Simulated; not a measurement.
# Cu8Cd2Ho2, PBE: a self-consistent calculation at fixed positions

Program: an electronic-structure code (development build), plane waves with its own PAW datasets. The cell is strained, with displaced atoms. It was generated, and needn't be a real material.

## Input

Lengths are in Å, energies in eV and positions fractional. Keys for the starting density, mixing and convergence are left out.

```yaml
crystal:
  lattice:
    - [-3.533964, 6.90523, 3.641295]
    - [3.539071, 0.080875, 3.484652]
    - [3.728462, 3.604122, -0.108516]
  atoms:
    - { symbol: Cu, position: [0.202206, 0.544049, 0.399311] }
    - { symbol: Cu, position: [0.674441, 0.081504, 0.347699] }
    - { symbol: Cu, position: [0.442871, 0.811248, 0.386133] }
    - { symbol: Cu, position: [0.958147, 0.355846, 0.384252] }
    - { symbol: Cu, position: [0.201091, 0.574979, 0.894297] }
    - { symbol: Cu, position: [0.680346, 0.113127, 0.89729] }
    - { symbol: Cu, position: [0.173037, 0.064126, 0.358953] }
    - { symbol: Cu, position: [0.683518, 0.628015, 0.358945] }
    - { symbol: Cd, position: [0.969239, 0.985815, 0.034049] }
    - { symbol: Cd, position: [0.509999, 0.510078, 0.953361] }
    - { symbol: Ho, position: [0.347809, 0.078481, 0.802651] }
    - { symbol: Ho, position: [0.883125, 0.607022, 0.716268] }
kpoints:
  mp_grid: { grid: [3, 4, 4], shift: [0.0, 0.0, 0.5] }
magnetization:
  spin_polarized: false
scf:
  occupations: { method: fermi_dirac }
  lower_state_search: "off"
hamiltonian:
  pseudopotentials: { kind: paw }
  xc: pbe
basis:
  ecutwfc: 420
```

## Result

- Free energy: -92144.3236 eV per cell, -7678.6936 eV per atom (its zero depends on the PAW datasets)
- Energy extrapolated to zero smearing: -92143.6031 eV per cell
- Valence electrons: 234
- k-points at the start of the run: 24
- Spin: not polarised

Electrons near each atom are the smooth valence density's integral over a sphere (radii in Å: Cu 1.40, Cd 1.40, Ho 1.40). The spheres may overlap, only waves up to 11 Å⁻¹ are summed, and the values aren't ionic charges.

| Atom | Electrons |
|---|---|
| Cu 1 | 18.81 |
| Cu 2 | 18.84 |
| Cu 3 | 18.86 |
| Cu 4 | 18.74 |
| Cu 5 | 18.77 |
| Cu 6 | 18.86 |
| Cu 7 | 18.76 |
| Cu 8 | 18.89 |
| Cd 9 | 19.00 |
| Cd 10 | 18.94 |
| Ho 11 | 19.12 |
| Ho 12 | 19.19 |

Long-wave Fourier components of the smooth valence density, as its integral over the cell times exp(-iG·r), in electrons:

| h k l | d, Å | Re | Im |
|---|---|---|---|
| 1 0 0 | 8.211 | -0.61 | -1.28 |
| 0 1 1 | 4.353 | 12.2 | -20.5 |
| 1 0 1 | 4.336 | -2.65 | -2.17 |
| 0 0 1 | 4.279 | -9.11 | -17.6 |
| 0 1 0 | 4.237 | -2.36 | 5.79 |
| 1 1 1 | 4.114 | 10.5 | 30.5 |
| 2 0 0 | 4.106 | -13.8 | -15.7 |
| 1 -1 0 | 3.991 | -17.8 | 16.5 |
| 1 -1 -1 | 3.625 | -11.7 | 0.25 |
| 1 1 0 | 3.574 | -3.58 | -3.81 |
| 2 0 1 | 3.504 | -19.6 | 2.26 |
| 1 0 -1 | 3.416 | -11.7 | 5.66 |
| 2 1 1 | 3.243 | -9.67 | 11.7 |
| 2 -1 0 | 3.170 | 7.15 | -3.50 |

This state isn't known to be the ground state.
